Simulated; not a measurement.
# Te14In7Li7, r2SCAN: a self-consistent calculation at fixed positions

Program: an electronic-structure code (development build), plane waves with its own PAW datasets. The cell is a slab in vacuum. It was generated, and needn't be a real material.

## Input

Lengths are in Å, energies in eV and positions fractional. Keys for the starting density, mixing and convergence are left out.

```yaml
crystal:
  lattice:
    - [4.660198, 0.0, 0.0]
    - [2.337097, -3.958843, 0.0]
    - [0.0, 0.0, 65.44872549]
  atoms:
    - { symbol: Te, position: [0.334385, 0.339417, 0.14471135] }
    - { symbol: Te, position: [0.315571, 0.387237, 0.25582133] }
    - { symbol: Te, position: [0.340413, 0.418367, 0.36740257] }
    - { symbol: Te, position: [0.322834, 0.454488, 0.47952839] }
    - { symbol: Te, position: [0.315368, 0.512875, 0.59126457] }
    - { symbol: Te, position: [0.319525, 0.540978, 0.7043888] }
    - { symbol: Te, position: [0.335652, 0.566389, 0.8158536] }
    - { symbol: Te, position: [0.650511, 0.702091, 0.19991566] }
    - { symbol: Te, position: [0.677027, 0.745955, 0.31150881] }
    - { symbol: Te, position: [0.664457, 0.778561, 0.42285534] }
    - { symbol: Te, position: [0.65725, 0.814452, 0.53495732] }
    - { symbol: Te, position: [0.664452, 0.846736, 0.64631577] }
    - { symbol: Te, position: [0.658211, 0.890906, 0.75894217] }
    - { symbol: Te, position: [0.652988, 0.922925, 0.87012734] }
    - { symbol: In, position: [0.665414, 0.664075, 0.12987266] }
    - { symbol: In, position: [0.677655, 0.706806, 0.24173261] }
    - { symbol: In, position: [0.665966, 0.74772, 0.35335051] }
    - { symbol: In, position: [0.655151, 0.800702, 0.46633906] }
    - { symbol: In, position: [0.654017, 0.837427, 0.57715842] }
    - { symbol: In, position: [0.659495, 0.870257, 0.68967389] }
    - { symbol: In, position: [0.674092, 0.906782, 0.80099749] }
    - { symbol: Li, position: [0.001444, 0.015891, 0.17473069] }
    - { symbol: Li, position: [0.990133, 0.058311, 0.28724799] }
    - { symbol: Li, position: [0.987412, 0.097839, 0.39867245] }
    - { symbol: Li, position: [0.982721, 0.132826, 0.51101464] }
    - { symbol: Li, position: [0.990529, 0.171408, 0.62228232] }
    - { symbol: Li, position: [0.987655, 0.221194, 0.73439256] }
    - { symbol: Li, position: [0.997243, 0.236579, 0.84636619] }
kpoints:
  mp_grid: { grid: [5, 5, 1], shift: [0.5, 0.5, 0.0] }
magnetization:
  spin_polarized: false
scf:
  occupations: { method: fermi_dirac }
  lower_state_search: "off"
hamiltonian:
  pseudopotentials: { kind: paw }
  xc: r2scan
efield:
  axis: 3
  dipole_correction: true
basis:
  ecutwfc: 500
```

## Result

- Free energy: -138657.0947 eV per cell, -4952.0391 eV per atom (its zero depends on the PAW datasets)
- Energy extrapolated to zero smearing: -138656.8314 eV per cell
- Valence electrons: 336
- k-points at the start of the run: 13
- Spin: not polarised

Electrons near each atom are the smooth valence density's integral over a sphere (radii in Å: Te 1.40, In 1.40, Li 1.40). The spheres may overlap, only waves up to 11 Å⁻¹ are summed, and the values aren't ionic charges.

| Atom | Electrons |
|---|---|
| Te 1 | 14.17 |
| Te 2 | 14.19 |
| Te 3 | 14.19 |
| Te 4 | 14.19 |
| Te 5 | 14.18 |
| Te 6 | 14.18 |
| Te 7 | 14.16 |
| Te 8 | 14.09 |
| Te 9 | 14.10 |
| Te 10 | 14.07 |
| Te 11 | 14.10 |
| Te 12 | 14.07 |
| Te 13 | 14.09 |
| Te 14 | 13.91 |
| In 15 | 11.42 |
| In 16 | 11.43 |
| In 17 | 11.43 |
| In 18 | 11.42 |
| In 19 | 11.42 |
| In 20 | 11.39 |
| In 21 | 11.40 |
| Li 22 | 2.31 |
| Li 23 | 2.31 |
| Li 24 | 2.31 |
| Li 25 | 2.31 |
| Li 26 | 2.31 |
| Li 27 | 2.31 |
| Li 28 | 2.33 |

Long-wave Fourier components of the smooth valence density, as its integral over the cell times exp(-iG·r), in electrons:

| h k l | d, Å | Re | Im |
|---|---|---|---|
| 0 0 1 | 65.449 | -86.2 | -2.18 |
| 0 0 2 | 32.724 | -67.5 | -3.07 |
| 0 0 3 | 21.816 | -41.7 | -3.04 |
| 0 0 4 | 16.362 | -13.5 | -2.67 |
| 0 0 5 | 13.090 | 7.75 | 2.36 |
| 0 0 6 | 10.908 | 19.7 | 5.29 |
| 0 0 7 | 9.350 | 20.4 | 10.7 |
| 0 0 8 | 8.181 | 12.4 | 20.5 |
| 0 0 9 | 7.272 | 13.3 | -61.6 |
| 0 0 10 | 6.545 | -13.2 | 11.2 |
| 0 0 11 | 5.950 | -20.1 | 14.2 |
| 0 0 12 | 5.454 | -19.4 | 13.0 |
| 0 0 13 | 5.035 | -11.0 | 3.09 |
| 0 0 14 | 4.675 | 5.25 | 0.71 |

This state isn't known to be the ground state.
